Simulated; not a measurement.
# Fe2Ir4, PBE0: a self-consistent calculation at fixed positions

Program: an electronic-structure code (development build), plane waves with its own PAW datasets. The cell is a known structure type with other elements put in, at an estimated volume. It was generated, and needn't be a real material.

## Input

Lengths are in Å, energies in eV and positions fractional. Keys for the starting density, mixing and convergence are left out.

```yaml
crystal:
  lattice:
    - [0.0, 3.475508, 3.475508]
    - [3.475508, 0.0, 3.475508]
    - [3.475508, 3.475508, 0.0]
  atoms:
    - { symbol: Fe, position: [0.0, 0.0, 0.0] }
    - { symbol: Fe, position: [0.25, 0.25, 0.25] }
    - { symbol: Ir, position: [0.625, 0.625, 0.625] }
    - { symbol: Ir, position: [0.125, 0.625, 0.625] }
    - { symbol: Ir, position: [0.625, 0.625, 0.125] }
    - { symbol: Ir, position: [0.625, 0.125, 0.625] }
kpoints:
  mp_grid: { grid: [3, 3, 3], shift: [0, 0, 0] }
magnetization:
  spin_polarized: false
scf:
  occupations: { method: gaussian, width: 0.1393 }
hamiltonian:
  pseudopotentials: { kind: paw }
  xc: pbe0
basis:
  ecutwfc: 420
```

## Result

The hybrid ran on the mesh above. Its free energy and density were then corrected to a 5×5×5 mesh, by adding the change that a PBE run showed between the two meshes.

- Free energy: -56686.5624 eV per cell, -9447.7604 eV per atom (its zero depends on the PAW datasets)
- Valence electrons: 100
- k-points at the start of the run: 4
- Spin: not polarised

Electrons near each atom are the smooth valence density's integral over a sphere (radii in Å: Fe 1.40, Ir 1.40). The spheres may overlap, only waves up to 11 Å⁻¹ are summed, and the values aren't ionic charges.

| Atom | Electrons |
|---|---|
| Fe 1 | 15.35 |
| Fe 2 | 15.35 |
| Ir 3 | 16.67 |
| Ir 4 | 16.67 |
| Ir 5 | 16.67 |
| Ir 6 | 16.67 |

Long-wave Fourier components of the smooth valence density, as its integral over the cell times exp(-iG·r), in electrons:

| h k l | d, Å | Re | Im |
|---|---|---|---|
| 0 1 0 | 4.013 | -4.49 | 4.49 |
| 1 0 0 | 4.013 | -4.49 | 4.49 |
| 0 0 1 | 4.013 | -4.49 | 4.49 |
| 1 1 1 | 4.013 | -4.49 | -4.49 |
| 1 -1 0 | 2.458 | 19.8 | 0.00 |
| 0 1 -1 | 2.458 | 19.8 | 0.00 |
| 1 0 -1 | 2.458 | 19.8 | 0.00 |
| 1 2 1 | 2.458 | 19.8 | 0.00 |
| 2 1 1 | 2.458 | 19.8 | 0.00 |
| 1 1 2 | 2.458 | 19.8 | 0.00 |
| 1 2 0 | 2.096 | 17.5 | 17.5 |
| 2 1 0 | 2.096 | 17.5 | 17.5 |
| 0 2 1 | 2.096 | 17.5 | 17.5 |
| 1 1 -1 | 2.096 | 17.5 | -17.5 |

This state isn't known to be the ground state.
